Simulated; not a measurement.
# V2C2O6, PBE +U: a self-consistent calculation at fixed positions

Program: an electronic-structure code (development build), plane waves with its own PAW datasets. The cell is a known structure type with other elements put in, at an estimated volume. It was generated, and needn't be a real material.

## Input

Lengths are in Å, energies in eV and positions fractional. Keys for the starting density, mixing and convergence are left out.

```yaml
crystal:
  lattice:
    - [2.31477198, 4.00929989, 0.0]
    - [-2.31477198, 4.00929989, 0.0]
    - [-2.31477198, 1.33642957, 5.02845692]
  atoms:
    - { symbol: V, position: [0.0, 0.0, 0.0], spin: 2.0 }
    - { symbol: V, position: [0.5, 0.0, 0.5], spin: 2.0 }
    - { symbol: C, position: [0.25, 0.5, 0.75] }
    - { symbol: C, position: [0.75, 0.5, 0.25] }
    - { symbol: O, position: [0.5267, 0.2233, 0.75] }
    - { symbol: O, position: [0.25, 0.7767, 0.75] }
    - { symbol: O, position: [0.9733, 0.5, 0.75] }
    - { symbol: O, position: [0.4733, 0.7767, 0.25] }
    - { symbol: O, position: [0.75, 0.2233, 0.25] }
    - { symbol: O, position: [0.0267, 0.5, 0.25] }
kpoints:
  mp_grid: { grid: [5, 5, 4], shift: [0.0, 0.5, 0.0] }
magnetization:
  spin_polarized: true
scf:
  occupations: { method: fermi_dirac }
hamiltonian:
  pseudopotentials: { kind: paw }
  xc: pbe
  hubbard:
    projectors: all-electron-ortho-atomic
    sites: [{ species: V, l: d, u_eff: 7.0 }, { species: O, l: p, u_eff: 0.0 }]
    v: [{ species: [V, O], l: [d, p], v: 1.39, r_cut: 2.527 }]
basis:
  ecutwfc: 420
```

## Result

- Free energy: -9728.3666 eV per cell, -972.8367 eV per atom (its zero depends on the PAW datasets)
- Energy extrapolated to zero smearing: -9728.3666 eV per cell
- Valence electrons: 70
- k-points at the start of the run: 51 (the crystal's symmetry wasn't imposed)
- Spin: collinear
- Total spin moment of the cell: about 6.0 μB

Electrons near each atom are the smooth valence density's integral over a sphere (radii in Å: V 1.40, C 1.06, O 0.95). The spheres may overlap, only waves up to 11 Å⁻¹ are summed, and the values aren't ionic charges. The spin moments are the program's own, from other spheres that don't overlap.

| Atom | Electrons | Spin moment, μB |
|---|---|---|
| V 1 | 12.34 | 2.26 |
| V 2 | 12.34 | 2.26 |
| C 3 | 6.03 | 0.02 |
| C 4 | 6.03 | 0.02 |
| O 5 | 6.04 | -0.01 |
| O 6 | 6.04 | -0.01 |
| O 7 | 6.04 | -0.01 |
| O 8 | 6.04 | -0.01 |
| O 9 | 6.04 | -0.01 |
| O 10 | 6.04 | -0.01 |

Long-wave Fourier components of the smooth valence density, as its integral over the cell times exp(-iG·r), in electrons:

| h k l | d, Å | Re | Im |
|---|---|---|---|
| 0 1 0 | 3.540 | 7.34 | 0.00 |
| 1 0 -1 | 3.540 | 7.34 | 0.00 |
| 1 1 1 | 3.540 | 7.34 | 0.00 |
| 1 1 -1 | 2.747 | 24.9 | 0.00 |
| 0 1 2 | 2.747 | 24.9 | 0.00 |
| 1 0 1 | 2.747 | 24.9 | 0.00 |
| 0 0 2 | 2.514 | -12.2 | 0.00 |
| 1 -1 -1 | 2.315 | 7.14 | 0.00 |
| 1 2 1 | 2.315 | 7.14 | 0.00 |
| 2 1 0 | 2.315 | 7.14 | 0.00 |
| 1 -1 -2 | 2.103 | 15.0 | 0.00 |
| 1 -1 0 | 2.103 | -15.0 | 0.00 |
| 1 2 0 | 2.103 | 15.0 | 0.00 |
| 2 1 -1 | 2.103 | -15.0 | 0.00 |

This state isn't known to be the ground state.
